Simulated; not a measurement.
# O8Al4Ca2, RPBE: a self-consistent calculation at fixed positions

Program: an electronic-structure code (development build), plane waves with its own PAW datasets. The cell is strained, with displaced atoms. It was generated, and needn't be a real material.

## Input

Lengths are in Å, energies in eV and positions fractional. Keys for the starting density, mixing and convergence are left out.

```yaml
crystal:
  lattice:
    - [5.53342, -0.04873, -0.05699]
    - [-0.033002, 3.853694, -0.008736]
    - [-1.45515, -0.003871, 6.911065]
  atoms:
    - { symbol: O, position: [0.648949, 0.26024, 0.073136] }
    - { symbol: O, position: [0.349117, 0.754016, 0.933421] }
    - { symbol: O, position: [0.125172, 0.253669, 0.070011] }
    - { symbol: O, position: [0.864607, 0.727318, 0.922043] }
    - { symbol: Al, position: [0.354777, 0.279356, 0.890371] }
    - { symbol: Al, position: [0.674497, 0.740299, 0.122652] }
    - { symbol: Ca, position: [0.730836, 0.258815, 0.417971] }
    - { symbol: Ca, position: [0.2812, 0.764946, 0.569684] }
    - { symbol: O, position: [0.574613, 0.255578, 0.703793] }
    - { symbol: O, position: [0.449144, 0.750715, 0.301952] }
    - { symbol: O, position: [0.069319, 0.256466, 0.707695] }
    - { symbol: O, position: [0.96657, 0.759083, 0.301967] }
    - { symbol: Al, position: [0.857206, 0.262411, 0.887704] }
    - { symbol: Al, position: [0.147322, 0.741832, 0.118947] }
kpoints:
  mp_grid: { grid: [4, 5, 3], shift: [0.0, 0.5, 0.0] }
magnetization:
  spin_polarized: false
scf:
  occupations: { method: fermi_dirac }
  lower_state_search: "off"
hamiltonian:
  pseudopotentials: { kind: paw }
  xc: rpbe
basis:
  ecutwfc: 420
```

## Result

- Free energy: -10377.8143 eV per cell, -741.2725 eV per atom (its zero depends on the PAW datasets)
- Energy extrapolated to zero smearing: -10377.8143 eV per cell
- Valence electrons: 80
- k-points at the start of the run: 31
- Spin: not polarised

Electrons near each atom are the smooth valence density's integral over a sphere (radii in Å: O 0.95, Al 1.40, Ca 1.40). The spheres may overlap, only waves up to 11 Å⁻¹ are summed, and the values aren't ionic charges.

| Atom | Electrons |
|---|---|
| O 1 | 5.94 |
| O 2 | 5.91 |
| O 3 | 5.95 |
| O 4 | 5.93 |
| Al 5 | 4.00 |
| Al 6 | 3.80 |
| Ca 7 | 8.56 |
| Ca 8 | 8.58 |
| O 9 | 5.80 |
| O 10 | 5.80 |
| O 11 | 5.82 |
| O 12 | 5.86 |
| Al 13 | 4.57 |
| Al 14 | 4.23 |

Long-wave Fourier components of the smooth valence density, as its integral over the cell times exp(-iG·r), in electrons:

| h k l | d, Å | Re | Im |
|---|---|---|---|
| 0 0 1 | 6.896 | 4.91 | -0.49 |
| 1 0 0 | 5.402 | -0.88 | -0.02 |
| 1 0 -1 | 4.784 | -3.15 | 0.45 |
| 1 0 1 | 3.866 | 8.65 | 0.21 |
| 0 1 0 | 3.853 | -1.29 | -0.05 |
| 0 0 2 | 3.448 | 3.33 | 1.32 |
| 0 1 -1 | 3.371 | -7.77 | -0.36 |
| 0 1 1 | 3.357 | 5.03 | -1.13 |
| 1 0 -2 | 3.241 | 7.79 | -1.45 |
| 1 -1 0 | 3.164 | -13.2 | -1.02 |
| 1 1 0 | 3.111 | 12.6 | -2.08 |
| 1 -1 -1 | 3.019 | 9.49 | -0.45 |
| 1 1 -1 | 2.983 | -10.6 | 1.75 |
| 1 -1 1 | 2.751 | 8.19 | 0.51 |

This state isn't known to be the ground state.
